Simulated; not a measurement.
# Sr2Ti2O6, r2SCAN: a self-consistent calculation at fixed positions

Program: an electronic-structure code (development build), plane waves with its own PAW datasets. The cell matches entry 7212245 of the Crystallography Open Database, at 1.041 times its volume per atom.

## Input

Lengths are in Å, energies in eV and positions fractional. Keys for the starting density, mixing and convergence are left out.

```yaml
crystal:
  lattice:
    - [3.95792642, 0.0, 3.95792642]
    - [0.0, 3.95792642, 0.0]
    - [3.95792642, 0.0, -3.95792642]
  atoms:
    - { symbol: Sr, position: [0.0, 0.0, 0.0] }
    - { symbol: Sr, position: [0.5, 0.0, 0.5] }
    - { symbol: Ti, position: [0.0, 0.5, 0.5] }
    - { symbol: Ti, position: [0.5, 0.5, 0.0] }
    - { symbol: O, position: [0.25, 0.5, 0.75] }
    - { symbol: O, position: [0.75, 0.5, 0.25] }
    - { symbol: O, position: [0.0, 0.0, 0.5] }
    - { symbol: O, position: [0.5, 0.0, 0.0] }
    - { symbol: O, position: [0.25, 0.5, 0.25] }
    - { symbol: O, position: [0.75, 0.5, 0.75] }
kpoints:
  mp_grid: { grid: [3, 5, 3], shift: [0.5, 0.5, 0.5] }
magnetization:
  spin_polarized: true
scf:
  occupations: { method: cold, width: 0.0942 }
hamiltonian:
  pseudopotentials: { kind: paw }
  xc: r2scan
basis:
  ecutwfc: 500
```

## Result

- Free energy: -15549.3511 eV per cell, -1554.9351 eV per atom (its zero depends on the PAW datasets)
- Energy extrapolated to zero smearing: -15549.3511 eV per cell
- Valence electrons: 80
- k-points at the start of the run: 9
- Spin: collinear, with every site's spin moment under 0.01 μB

Electrons near each atom are the smooth valence density's integral over a sphere (radii in Å: Sr 1.40, Ti 1.40, O 0.95). The spheres may overlap, only waves up to 11 Å⁻¹ are summed, and the values aren't ionic charges.

| Atom | Electrons |
|---|---|
| Sr 1 | 8.01 |
| Sr 2 | 8.01 |
| Ti 3 | 11.78 |
| Ti 4 | 11.78 |
| O 5 | 5.75 |
| O 6 | 5.75 |
| O 7 | 5.75 |
| O 8 | 5.75 |
| O 9 | 5.75 |
| O 10 | 5.75 |

Long-wave Fourier components of the smooth valence density, as its integral over the cell times exp(-iG·r), in electrons:

| h k l | d, Å | Re | Im |
|---|---|---|---|
| 1 0 -1 | 3.958 | -15.3 | 0.00 |
| 0 1 0 | 3.958 | -15.3 | 0.00 |
| 1 0 1 | 3.958 | -15.3 | 0.00 |
| 0 0 2 | 2.799 | 13.2 | 0.00 |
| 1 1 1 | 2.799 | 13.2 | 0.00 |
| 1 1 -1 | 2.799 | 13.2 | 0.00 |
| 1 -1 1 | 2.799 | 13.2 | 0.00 |
| 1 -1 -1 | 2.799 | 13.2 | 0.00 |
| 2 0 0 | 2.799 | 13.2 | 0.00 |
| 0 1 2 | 2.285 | 16.7 | 0.00 |
| 0 1 -2 | 2.285 | 16.7 | 0.00 |
| 2 1 0 | 2.285 | 16.7 | 0.00 |
| 2 -1 0 | 2.285 | 16.7 | 0.00 |
| 2 0 -2 | 1.979 | 31.9 | 0.00 |

This state isn't known to be the ground state.
